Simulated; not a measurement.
# Ho2In2Ag4, PBE +U: a self-consistent calculation at fixed positions

Program: an electronic-structure code (development build), plane waves with its own PAW datasets. The cell matches entry 1509820 of the Crystallography Open Database, at 0.989 times its volume per atom.

## Input

Lengths are in Å, energies in eV and positions fractional. Keys for the starting density, mixing and convergence are left out.

```yaml
crystal:
  lattice:
    - [0.0, 3.43427831, 3.43427831]
    - [6.86855662, 0.0, 6.86855662]
    - [3.43427831, 3.43427831, 0.0]
  atoms:
    - { symbol: Ho, position: [0.0, 0.0, 0.0], spin: 4.0 }
    - { symbol: Ho, position: [0.0, 0.5, 0.0], spin: -4.0 }
    - { symbol: In, position: [0.5, 0.25, 0.5], spin: 0.0 }
    - { symbol: In, position: [0.5, 0.75, 0.5], spin: 0.0 }
    - { symbol: Ag, position: [0.25, 0.125, 0.25], spin: 0.0 }
    - { symbol: Ag, position: [0.25, 0.625, 0.25], spin: 0.0 }
    - { symbol: Ag, position: [0.75, 0.375, 0.75], spin: 0.0 }
    - { symbol: Ag, position: [0.75, 0.875, 0.75], spin: 0.0 }
kpoints:
  mp_grid: { grid: [5, 3, 5], shift: [0.0, 0.0, 0.0] }
magnetization:
  spin_polarized: true
scf:
  occupations: { method: fermi_dirac }
hamiltonian:
  pseudopotentials: { kind: paw }
  xc: pbe
  hubbard:
    projectors: all-electron-ortho-atomic
    sites: [{ species: Ho, l: f, u_eff: 6.1 }]
basis:
  ecutwfc: 420
```

## Result

- Free energy: -64197.9287 eV per cell, -8024.7411 eV per atom (its zero depends on the PAW datasets)
- Energy extrapolated to zero smearing: -64197.8867 eV per cell
- Valence electrons: 144
- k-points at the start of the run: 24
- Spin: collinear
- Total spin moment of the cell: about 0.0 μB

Electrons near each atom are the smooth valence density's integral over a sphere (radii in Å: Ho 1.40, In 1.40, Ag 1.40). The spheres may overlap, only waves up to 11 Å⁻¹ are summed, and the values aren't ionic charges. The spin moments are the program's own, from other spheres that don't overlap.

| Atom | Electrons | Spin moment, μB |
|---|---|---|
| Ho 1 | 18.82 | 4.06 |
| Ho 2 | 18.82 | -4.06 |
| In 3 | 11.52 | 0.00 |
| In 4 | 11.52 | 0.00 |
| Ag 5 | 18.17 | 0.00 |
| Ag 6 | 18.17 | 0.00 |
| Ag 7 | 18.17 | 0.00 |
| Ag 8 | 18.17 | 0.00 |

Long-wave Fourier components of the smooth valence density, as its integral over the cell times exp(-iG·r), in electrons:

| h k l | d, Å | Re | Im |
|---|---|---|---|
| 0 0 1 | 3.966 | 12.9 | 0.00 |
| 0 2 0 | 3.966 | 12.9 | 0.00 |
| 1 0 0 | 3.966 | 12.9 | 0.00 |
| 1 2 1 | 3.966 | 12.9 | 0.00 |
| 0 2 1 | 3.434 | -9.20 | 0.00 |
| 1 0 1 | 3.434 | -9.20 | 0.00 |
| 1 2 0 | 3.434 | -9.20 | 0.00 |
| 0 2 -1 | 2.428 | 76.6 | 0.00 |
| 1 0 -1 | 2.428 | 76.6 | 0.00 |
| 1 2 2 | 2.428 | 76.6 | 0.00 |
| 1 4 1 | 2.428 | 76.6 | 0.00 |
| 1 -2 0 | 2.428 | 76.6 | 0.00 |
| 2 2 1 | 2.428 | 76.6 | 0.00 |
| 0 2 2 | 2.071 | 9.34 | 0.00 |

This state isn't known to be the ground state. An open f shell has many self-consistent states, and a run often ends in a higher one.
